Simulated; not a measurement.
# Sc6Ru2H8, r2SCAN: a self-consistent calculation at fixed positions

Program: an electronic-structure code (development build), plane waves with its own PAW datasets. The cell is a known structure type with other elements put in, then strained and with its atoms displaced. It was generated, and needn't be a real material.

## Input

Lengths are in Å, energies in eV and positions fractional. Keys for the starting density, mixing and convergence are left out.

```yaml
crystal:
  lattice:
    - [-0.038851, 4.452974, 0.026922]
    - [6.471249, -2.281979, 0.016996]
    - [1.695581, -0.053265, -6.359163]
  atoms:
    - { symbol: Sc, position: [0.505051, 0.005761, 0.995987] }
    - { symbol: Sc, position: [0.505053, 0.999065, 0.495353] }
    - { symbol: Sc, position: [0.195563, 0.376613, 0.902125] }
    - { symbol: Sc, position: [0.834336, 0.63206, 0.091182] }
    - { symbol: Sc, position: [0.196187, 0.381259, 0.412416] }
    - { symbol: Sc, position: [0.781744, 0.614883, 0.593027] }
    - { symbol: Ru, position: [0.007893, 0.001723, 0.73713] }
    - { symbol: Ru, position: [0.983826, 0.002912, 0.26223] }
    - { symbol: H, position: [0.781844, 0.251772, 0.686688] }
    - { symbol: H, position: [0.536707, 0.733609, 0.312543] }
    - { symbol: H, position: [0.217565, 0.745139, 0.311575] }
    - { symbol: H, position: [0.464242, 0.263175, 0.681304] }
    - { symbol: H, position: [0.535864, 0.733059, 0.807051] }
    - { symbol: H, position: [0.787931, 0.254168, 0.180649] }
    - { symbol: H, position: [0.473686, 0.245209, 0.182478] }
    - { symbol: H, position: [0.210404, 0.749205, 0.821277] }
kpoints:
  mp_grid: { grid: [4, 3, 3], shift: [0.0, 0.0, 0.5] }
magnetization:
  spin_polarized: false
scf:
  occupations: { method: fermi_dirac }
  lower_state_search: "off"
hamiltonian:
  pseudopotentials: { kind: paw }
  xc: r2scan
basis:
  ecutwfc: 500
```

## Result

- Free energy: -24755.1603 eV per cell, -1547.1975 eV per atom (its zero depends on the PAW datasets)
- Energy extrapolated to zero smearing: -24755.0290 eV per cell
- Valence electrons: 106
- k-points at the start of the run: 19
- Spin: not polarised

Electrons near each atom are the smooth valence density's integral over a sphere (radii in Å: Sc 1.40, Ru 1.40, H 0.66). The spheres may overlap, only waves up to 11 Å⁻¹ are summed, and the values aren't ionic charges.

| Atom | Electrons |
|---|---|
| Sc 1 | 9.59 |
| Sc 2 | 9.66 |
| Sc 3 | 9.54 |
| Sc 4 | 9.53 |
| Sc 5 | 9.57 |
| Sc 6 | 9.58 |
| Ru 7 | 15.23 |
| Ru 8 | 15.23 |
| H 9 | 0.61 |
| H 10 | 0.62 |
| H 11 | 0.61 |
| H 12 | 0.63 |
| H 13 | 0.61 |
| H 14 | 0.61 |
| H 15 | 0.61 |
| H 16 | 0.61 |

Long-wave Fourier components of the smooth valence density, as its integral over the cell times exp(-iG·r), in electrons:

| h k l | d, Å | Re | Im |
|---|---|---|---|
| 0 0 1 | 6.367 | -2.50 | 0.57 |
| 0 1 0 | 6.241 | 19.7 | -0.51 |
| 0 1 1 | 5.156 | -0.50 | -0.47 |
| 1 -1 0 | 4.212 | 19.3 | 1.26 |
| 1 0 0 | 4.176 | 17.1 | 0.87 |
| 0 1 -1 | 3.982 | -1.63 | 0.99 |
| 1 -1 -1 | 3.681 | -4.36 | -2.69 |
| 1 0 1 | 3.615 | 1.70 | -1.47 |
| 1 0 -1 | 3.380 | -1.35 | 0.51 |
| 1 -1 1 | 3.366 | -1.80 | 0.03 |
| 0 0 2 | 3.183 | -0.10 | 0.59 |
| 0 1 2 | 3.180 | -1.43 | 0.54 |
| 0 2 1 | 3.133 | -3.81 | -0.28 |
| 0 2 0 | 3.121 | 28.8 | -1.18 |

This state isn't known to be the ground state.
